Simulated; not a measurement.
# Cu3Ge4Er3, PBE: a self-consistent calculation at fixed positions

Program: an electronic-structure code (development build), plane waves with its own PAW datasets. The cell is a crystal's, with a point defect. It was generated, and needn't be a real material.

## Input

Lengths are in Å, energies in eV and positions fractional. Keys for the starting density, mixing and convergence are left out.

```yaml
crystal:
  lattice:
    - [-0.030443, -0.068779, 4.111197]
    - [0.067238, -6.605743, 0.109403]
    - [6.892155, 3.267076, -2.160847]
  atoms:
    - { symbol: Cu, position: [0.307534, 0.14607, 0.660095] }
    - { symbol: Cu, position: [0.318552, 0.542988, 0.675381] }
    - { symbol: Cu, position: [0.697454, 0.481287, 0.350255] }
    - { symbol: Ge, position: [0.517943, 0.798855, 0.00742] }
    - { symbol: Ge, position: [0.50042, 0.180619, 0.981786] }
    - { symbol: Ge, position: [0.20475, 0.708485, 0.429363] }
    - { symbol: Ge, position: [0.778035, 0.281145, 0.572763] }
    - { symbol: Er, position: [0.970311, 0.499681, 0.011216] }
    - { symbol: Er, position: [0.136812, 0.122774, 0.240364] }
    - { symbol: Er, position: [0.867754, 0.863652, 0.736572] }
kpoints:
  mp_grid: { grid: [5, 3, 3], shift: [0.5, 0.5, 0.0] }
magnetization:
  spin_polarized: false
scf:
  occupations: { method: fermi_dirac }
  lower_state_search: "off"
hamiltonian:
  pseudopotentials: { kind: paw }
  xc: pbe
basis:
  ecutwfc: 420
```

## Result

- Free energy: -73318.0347 eV per cell, -7331.8035 eV per atom (its zero depends on the PAW datasets)
- Energy extrapolated to zero smearing: -73317.1933 eV per cell
- Valence electrons: 179
- k-points at the start of the run: 23
- Spin: not polarised

Electrons near each atom are the smooth valence density's integral over a sphere (radii in Å: Cu 1.40, Ge 1.40, Er 1.40). The spheres may overlap, only waves up to 11 Å⁻¹ are summed, and the values aren't ionic charges.

| Atom | Electrons |
|---|---|
| Cu 1 | 18.76 |
| Cu 2 | 18.73 |
| Cu 3 | 18.65 |
| Ge 4 | 13.14 |
| Ge 5 | 13.21 |
| Ge 6 | 13.04 |
| Ge 7 | 13.08 |
| Er 8 | 20.09 |
| Er 9 | 20.04 |
| Er 10 | 20.08 |

Long-wave Fourier components of the smooth valence density, as its integral over the cell times exp(-iG·r), in electrons:

| h k l | d, Å | Re | Im |
|---|---|---|---|
| 0 0 1 | 6.909 | -6.32 | 16.3 |
| 0 1 0 | 6.005 | -13.1 | -9.82 |
| 0 1 -1 | 5.910 | 16.5 | -3.70 |
| 1 0 -1 | 3.955 | -5.04 | 16.8 |
| 1 0 0 | 3.922 | 4.20 | -10.0 |
| 0 1 1 | 3.815 | -1.09 | 12.9 |
| 0 1 -2 | 3.741 | -5.32 | 15.4 |
| 1 1 -1 | 3.542 | 5.83 | 7.03 |
| 0 0 2 | 3.454 | -2.49 | -17.2 |
| 1 -1 0 | 3.437 | 2.53 | -17.3 |
| 0 2 -1 | 3.301 | 15.8 | 14.4 |
| 1 1 -2 | 3.155 | -19.2 | -15.0 |
| 1 1 0 | 3.150 | -6.07 | -7.75 |
| 1 -1 -1 | 3.107 | 3.44 | 0.33 |

This state isn't known to be the ground state.
